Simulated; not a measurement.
# Li4H8W2, PBE: a self-consistent calculation at fixed positions

Program: an electronic-structure code (development build), plane waves with its own PAW datasets. The cell is a known structure type with other elements put in, then strained and with its atoms displaced. It was generated, and needn't be a real material.

## Input

Lengths are in Å, energies in eV and positions fractional. Keys for the starting density, mixing and convergence are left out.

```yaml
crystal:
  lattice:
    - [4.881819, 2.993258, 0.149261]
    - [4.828614, -2.905976, 0.122906]
    - [-0.090468, -0.02169, -4.841894]
  atoms:
    - { symbol: Li, position: [0.185963, 0.468978, 0.817274] }
    - { symbol: Li, position: [0.530543, 0.824087, 0.692243] }
    - { symbol: Li, position: [0.821921, 0.542854, 0.199692] }
    - { symbol: Li, position: [0.463653, 0.174326, 0.296238] }
    - { symbol: H, position: [0.483287, 0.24574, 0.614781] }
    - { symbol: H, position: [0.777781, 0.513372, 0.879487] }
    - { symbol: H, position: [0.51564, 0.756419, 0.369974] }
    - { symbol: H, position: [0.239531, 0.478892, 0.114626] }
    - { symbol: H, position: [0.021031, 0.207799, 0.424393] }
    - { symbol: H, position: [0.800489, 0.984588, 0.068006] }
    - { symbol: H, position: [0.977607, 0.811106, 0.569115] }
    - { symbol: H, position: [0.193818, 0.036109, 0.92955] }
    - { symbol: W, position: [0.827941, 0.176438, 0.753898] }
    - { symbol: W, position: [0.163712, 0.821933, 0.264071] }
kpoints:
  mp_grid: { grid: [4, 4, 4], shift: [0.0, 0.0, 0.5] }
magnetization:
  spin_polarized: false
scf:
  occupations: { method: fermi_dirac }
  lower_state_search: "off"
hamiltonian:
  pseudopotentials: { kind: paw }
  xc: pbe
basis:
  ecutwfc: 420
```

## Result

- Free energy: -21713.4760 eV per cell, -1550.9626 eV per atom (its zero depends on the PAW datasets)
- Energy extrapolated to zero smearing: -21713.4085 eV per cell
- Valence electrons: 48
- k-points at the start of the run: 32
- Spin: not polarised

Electrons near each atom are the smooth valence density's integral over a sphere (radii in Å: Li 1.40, H 0.66, W 1.40). The spheres may overlap, only waves up to 11 Å⁻¹ are summed, and the values aren't ionic charges.

| Atom | Electrons |
|---|---|
| Li 1 | 3.00 |
| Li 2 | 2.85 |
| Li 3 | 2.92 |
| Li 4 | 2.88 |
| H 5 | 0.69 |
| H 6 | 0.71 |
| H 7 | 0.69 |
| H 8 | 0.72 |
| H 9 | 0.63 |
| H 10 | 0.65 |
| H 11 | 0.67 |
| H 12 | 0.63 |
| W 13 | 12.18 |
| W 14 | 12.18 |

Long-wave Fourier components of the smooth valence density, as its integral over the cell times exp(-iG·r), in electrons:

| h k l | d, Å | Re | Im |
|---|---|---|---|
| 1 0 0 | 5.080 | 8.81 | 0.13 |
| 0 1 0 | 5.001 | 7.59 | 0.02 |
| 1 1 0 | 4.851 | 15.6 | 0.77 |
| 0 0 1 | 4.837 | -0.45 | -0.17 |
| 1 0 -1 | 3.560 | 14.8 | 1.00 |
| 1 1 -1 | 3.508 | -1.68 | -0.13 |
| 0 1 -1 | 3.507 | -15.8 | -1.16 |
| 1 0 1 | 3.449 | -10.4 | 0.24 |
| 0 1 1 | 3.448 | 10.3 | -0.91 |
| 1 1 1 | 3.348 | 0.20 | 0.61 |
| 1 -1 0 | 2.949 | -8.30 | -0.10 |
| 2 1 0 | 2.857 | 12.5 | 0.33 |
| 1 2 0 | 2.815 | 10.2 | 0.06 |
| 2 0 0 | 2.540 | -4.70 | -0.02 |

This state isn't known to be the ground state.
